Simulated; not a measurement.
# Ba2O6Mn2, PBE: a self-consistent calculation at fixed positions

Program: an electronic-structure code (development build), plane waves with its own PAW datasets. The cell matches entry 1524992 of the Crystallography Open Database, at 0.999 times its volume per atom.

## Input

Lengths are in Å, energies in eV and positions fractional. Keys for the starting density, mixing and convergence are left out.

```yaml
crystal:
  lattice:
    - [5.691952, 0.0, 0.0]
    - [-2.845976, 4.929377, 0.0]
    - [0.0, 0.0, 4.804272]
  atoms:
    - { symbol: Ba, position: [0.3333, 0.6667, 0.75] }
    - { symbol: Ba, position: [0.6666, 0.3333, 0.25] }
    - { symbol: O, position: [0.158, 0.316, 0.25] }
    - { symbol: O, position: [0.842, 0.158, 0.75] }
    - { symbol: O, position: [0.684, 0.842, 0.25] }
    - { symbol: O, position: [0.842, 0.684, 0.75] }
    - { symbol: O, position: [0.158, 0.842, 0.25] }
    - { symbol: O, position: [0.316, 0.158, 0.75] }
    - { symbol: Mn, position: [0.0, 0.0, 0.0] }
    - { symbol: Mn, position: [0.0, 0.0, 0.5] }
kpoints:
  mp_grid: { grid: [4, 4, 4], shift: [0.0, 0.0, 0.0] }
magnetization:
  spin_polarized: false
scf:
  occupations: { method: cold, width: 0.0163 }
  lower_state_search: "off"
hamiltonian:
  pseudopotentials: { kind: paw }
  xc: pbe
basis:
  ecutwfc: 420
```

## Result

- Free energy: -23107.2511 eV per cell, -2310.7251 eV per atom (its zero depends on the PAW datasets)
- Energy extrapolated to zero smearing: -23107.2504 eV per cell
- Valence electrons: 86
- k-points at the start of the run: 21
- Spin: not polarised

Electrons near each atom are the smooth valence density's integral over a sphere (radii in Å: Ba 1.40, O 0.95, Mn 1.40). The spheres may overlap, only waves up to 11 Å⁻¹ are summed, and the values aren't ionic charges.

| Atom | Electrons |
|---|---|
| Ba 1 | 7.36 |
| Ba 2 | 7.36 |
| O 3 | 5.61 |
| O 4 | 5.61 |
| O 5 | 5.61 |
| O 6 | 5.61 |
| O 7 | 5.61 |
| O 8 | 5.61 |
| Mn 9 | 15.64 |
| Mn 10 | 15.64 |

Long-wave Fourier components of the smooth valence density, as its integral over the cell times exp(-iG·r), in electrons:

| h k l | d, Å | Re | Im |
|---|---|---|---|
| 0 1 0 | 4.929 | 26.6 | 0.00 |
| 1 0 0 | 4.929 | 26.6 | 0.00 |
| 1 -1 0 | 4.929 | 26.6 | 0.00 |
| 0 1 1 | 3.441 | -0.08 | 0.00 |
| 0 1 -1 | 3.441 | 0.08 | 0.00 |
| 1 0 1 | 3.441 | 0.08 | 0.00 |
| 1 0 -1 | 3.441 | -0.08 | 0.00 |
| 1 -1 1 | 3.441 | -0.08 | 0.00 |
| 1 -1 -1 | 3.441 | 0.08 | 0.00 |
| 1 1 0 | 2.846 | 17.6 | 0.00 |
| 1 -2 0 | 2.846 | 17.6 | 0.00 |
| 2 -1 0 | 2.846 | 17.6 | 0.00 |
| 0 2 0 | 2.465 | 4.39 | 0.00 |
| 2 0 0 | 2.465 | 4.39 | 0.00 |

This state isn't known to be the ground state.
